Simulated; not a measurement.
# MnNbF12SiK2, PBE: a self-consistent calculation at fixed positions

Program: an electronic-structure code (development build), plane waves with its own PAW datasets. The cell is a stack of two films. It was generated, and needn't be a real material.

## Input

Lengths are in Å, energies in eV and positions fractional. Keys for the starting density, mixing and convergence are left out.

```yaml
crystal:
  lattice:
    - [5.715675, 0.043351, -0.072045]
    - [-2.8188, 5.057558, 0.078293]
    - [-0.122336, 0.079709, 9.507978]
  atoms:
    - { symbol: Mn, position: [0.387998, 0.165761, 0.19082] }
    - { symbol: Nb, position: [0.024378, 0.535586, 0.410695] }
    - { symbol: F, position: [0.949178, 0.968458, 0.125293] }
    - { symbol: F, position: [0.292667, 0.901348, 0.297223] }
    - { symbol: F, position: [0.495569, 0.050301, 0.041095] }
    - { symbol: F, position: [0.769641, 0.41047, 0.28534] }
    - { symbol: F, position: [0.438834, 0.489974, 0.073734] }
    - { symbol: F, position: [0.234047, 0.33693, 0.389416] }
    - { symbol: Si, position: [0.217911, 0.088554, 0.715387] }
    - { symbol: K, position: [0.859429, 0.450831, 0.840681] }
    - { symbol: K, position: [0.509186, 0.734619, 0.576096] }
    - { symbol: F, position: [0.342203, 0.984511, 0.816876] }
    - { symbol: F, position: [0.473739, 0.240705, 0.630209] }
    - { symbol: F, position: [0.056097, 0.196021, 0.607202] }
    - { symbol: F, position: [0.915333, 0.943645, 0.837298] }
    - { symbol: F, position: [0.308403, 0.381157, 0.852253] }
    - { symbol: F, position: [0.043323, 0.800755, 0.610007] }
kpoints:
  mp_grid: { grid: [4, 4, 2], shift: [0.0, 0.5, 0.5] }
magnetization:
  spin_polarized: false
scf:
  occupations: { method: fermi_dirac }
  lower_state_search: "off"
hamiltonian:
  pseudopotentials: { kind: paw }
  xc: pbe
basis:
  ecutwfc: 420
```

## Result

- Free energy: -21864.2344 eV per cell, -1286.1314 eV per atom (its zero depends on the PAW datasets)
- Energy extrapolated to zero smearing: -21864.0500 eV per cell
- Valence electrons: 134
- k-points at the start of the run: 16
- Spin: not polarised

Electrons near each atom are the smooth valence density's integral over a sphere (radii in Å: Mn 1.40, Nb 1.40, F 0.96, Si 1.40, K 1.40). The spheres may overlap, only waves up to 11 Å⁻¹ are summed, and the values aren't ionic charges.

| Atom | Electrons |
|---|---|
| Mn 1 | 15.24 |
| Nb 2 | 11.79 |
| F 3 | 6.54 |
| F 4 | 6.79 |
| F 5 | 6.63 |
| F 6 | 6.82 |
| F 7 | 6.56 |
| F 8 | 6.69 |
| Si 9 | 8.64 |
| K 10 | 7.81 |
| K 11 | 7.83 |
| F 12 | 6.92 |
| F 13 | 6.89 |
| F 14 | 6.82 |
| F 15 | 6.69 |
| F 16 | 6.67 |
| F 17 | 6.76 |

Long-wave Fourier components of the smooth valence density, as its integral over the cell times exp(-iG·r), in electrons:

| h k l | d, Å | Re | Im |
|---|---|---|---|
| 0 0 1 | 9.505 | -3.87 | -1.50 |
| 0 1 0 | 5.078 | 6.30 | -19.5 |
| 1 0 0 | 5.013 | -2.94 | -26.2 |
| 1 -1 0 | 4.947 | 5.49 | -24.7 |
| 0 0 2 | 4.752 | -13.2 | -4.54 |
| 0 1 1 | 4.511 | 6.49 | -2.37 |
| 1 0 -1 | 4.460 | -11.0 | -2.56 |
| 0 1 -1 | 4.448 | 19.3 | -10.6 |
| 1 -1 -1 | 4.444 | 16.6 | -15.0 |
| 1 0 1 | 4.409 | -19.5 | 13.1 |
| 1 -1 1 | 4.334 | -0.24 | 3.18 |
| 0 1 2 | 3.500 | -11.6 | -11.3 |
| 1 -1 -2 | 3.481 | 7.88 | 40.0 |
| 1 0 -2 | 3.474 | -0.36 | -13.1 |

This state isn't known to be the ground state.
